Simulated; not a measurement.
# InEr3, PBE +U: a self-consistent calculation at fixed positions

Program: an electronic-structure code (development build), plane waves with its own PAW datasets. The cell is a known structure type with other elements put in, at an estimated volume. It was generated, and needn't be a real material.

## Input

Lengths are in Å, energies in eV and positions fractional. Keys for the starting density, mixing and convergence are left out.

```yaml
crystal:
  lattice:
    - [4.66908255, 0.0, 0.0]
    - [0.0, 4.66908255, 0.0]
    - [0.0, 0.0, 4.66908255]
  atoms:
    - { symbol: In, position: [0.0, 0.0, 0.0] }
    - { symbol: Er, position: [0.0, 0.5, 0.5] }
    - { symbol: Er, position: [0.5, 0.0, 0.5] }
    - { symbol: Er, position: [0.5, 0.5, 0.0] }
kpoints:
  mp_grid: { grid: [4, 4, 4], shift: [0.0, 0.0, 0.0] }
magnetization:
  spin_polarized: true
scf:
  occupations: { method: methfessel_paxton, width: 0.1283 }
hamiltonian:
  pseudopotentials: { kind: paw }
  xc: pbe
  hubbard:
    projectors: all-electron-ortho-atomic
    sites: [{ species: Er, l: f, u_eff: 6.41 }]
basis:
  ecutwfc: 420
```

## Result

- Free energy: -41858.2016 eV per cell, -10464.5504 eV per atom (its zero depends on the PAW datasets)
- Energy extrapolated to zero smearing: -41858.2026 eV per cell
- Valence electrons: 79
- k-points at the start of the run: 36 (the crystal's symmetry wasn't imposed)
- Spin: collinear
- Total spin moment of the cell: about 9.5 μB

Electrons near each atom are the smooth valence density's integral over a sphere (radii in Å: In 1.40, Er 1.40). The spheres may overlap, only waves up to 11 Å⁻¹ are summed, and the values aren't ionic charges. The spin moments are the program's own, from other spheres that don't overlap.

| Atom | Electrons | Spin moment, μB |
|---|---|---|
| In 1 | 11.59 | -0.03 |
| Er 2 | 19.91 | 3.12 |
| Er 3 | 19.91 | 3.12 |
| Er 4 | 19.91 | 3.12 |

Long-wave Fourier components of the smooth valence density, as its integral over the cell times exp(-iG·r), in electrons:

| h k l | d, Å | Re | Im |
|---|---|---|---|
| 0 0 1 | 4.669 | -7.76 | 0.00 |
| 0 1 0 | 4.669 | -7.76 | 0.00 |
| 1 0 0 | 4.669 | -7.76 | 0.00 |
| 0 1 1 | 3.301 | -6.94 | 0.00 |
| 0 1 -1 | 3.301 | -6.94 | 0.00 |
| 1 0 1 | 3.301 | -6.94 | 0.00 |
| 1 0 -1 | 3.301 | -6.94 | 0.00 |
| 1 1 0 | 3.301 | -6.94 | 0.00 |
| 1 -1 0 | 3.301 | -6.94 | 0.00 |
| 1 1 1 | 2.696 | 46.6 | 0.00 |
| 1 1 -1 | 2.696 | 46.6 | 0.00 |
| 1 -1 1 | 2.696 | 46.6 | 0.00 |
| 1 -1 -1 | 2.696 | 46.6 | 0.00 |
| 0 0 2 | 2.334 | 41.2 | 0.00 |

This state isn't known to be the ground state. An open f shell has many self-consistent states, and a run often ends in a higher one.
